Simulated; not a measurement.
# Ho2C4, PBE: a self-consistent calculation at fixed positions

Program: an electronic-structure code (development build), plane waves with its own PAW datasets. The cell matches entry 1528325 of the Crystallography Open Database, at 0.960 times its volume per atom.

## Input

Lengths are in Å, energies in eV and positions fractional. Keys for the starting density, mixing and convergence are left out.

```yaml
crystal:
  lattice:
    - [0.0, 3.58404783, 0.0]
    - [1.79202392, -1.79202392, 3.02468776]
    - [-3.58404783, 0.0, 6.04937553]
  atoms:
    - { symbol: Ho, position: [0.0, 0.0, 0.0] }
    - { symbol: Ho, position: [0.5, 0.0, 0.5] }
    - { symbol: C, position: [0.19785, 0.3957, 0.19785] }
    - { symbol: C, position: [0.69785, 0.3957, 0.69785] }
    - { symbol: C, position: [0.30215, 0.6043, 0.30215] }
    - { symbol: C, position: [0.80215, 0.6043, 0.80215] }
kpoints:
  mp_grid: { grid: [6, 6, 3], shift: [0.0, 0.0, 0.0] }
magnetization:
  spin_polarized: true
scf:
  occupations: { method: gaussian, width: 0.0488 }
hamiltonian:
  pseudopotentials: { kind: paw }
  xc: pbe
basis:
  ecutwfc: 420
```

## Result

- Free energy: -23643.1286 eV per cell, -3940.5214 eV per atom (its zero depends on the PAW datasets)
- Energy extrapolated to zero smearing: -23643.1256 eV per cell
- Valence electrons: 58
- k-points at the start of the run: 34
- Spin: collinear
- Total spin moment of the cell: about 7.3 μB

Electrons near each atom are the smooth valence density's integral over a sphere (radii in Å: Ho 1.40, C 1.06). The spheres may overlap, only waves up to 11 Å⁻¹ are summed, and the values aren't ionic charges. The spin moments are the program's own, from other spheres that don't overlap.

| Atom | Electrons | Spin moment, μB |
|---|---|---|
| Ho 1 | 19.00 | 3.65 |
| Ho 2 | 19.00 | 3.65 |
| C 3 | 4.35 | 0.00 |
| C 4 | 4.35 | 0.00 |
| C 5 | 4.35 | 0.00 |
| C 6 | 4.35 | 0.00 |

Long-wave Fourier components of the smooth valence density, as its integral over the cell times exp(-iG·r), in electrons:

| h k l | d, Å | Re | Im |
|---|---|---|---|
| 0 0 2 | 3.083 | 19.8 | 0.00 |
| 0 1 0 | 3.083 | 19.8 | 0.00 |
| 1 0 1 | 3.083 | 19.8 | 0.00 |
| 1 -1 -1 | 3.083 | 19.8 | 0.00 |
| 0 1 2 | 3.025 | 29.1 | 0.00 |
| 1 -1 1 | 2.534 | 31.7 | 0.00 |
| 1 0 -1 | 2.534 | 31.7 | 0.00 |
| 1 0 3 | 1.943 | 19.2 | 0.00 |
| 1 -1 -3 | 1.943 | 19.2 | 0.00 |
| 1 -2 -1 | 1.943 | 19.2 | 0.00 |
| 1 1 1 | 1.943 | 19.2 | 0.00 |
| 0 1 -2 | 1.792 | 19.9 | 0.00 |
| 2 -1 0 | 1.792 | 19.9 | 0.00 |
| 0 1 4 | 1.757 | 16.7 | 0.00 |

This state isn't known to be the ground state. An open f shell has many self-consistent states, and a run often ends in a higher one.
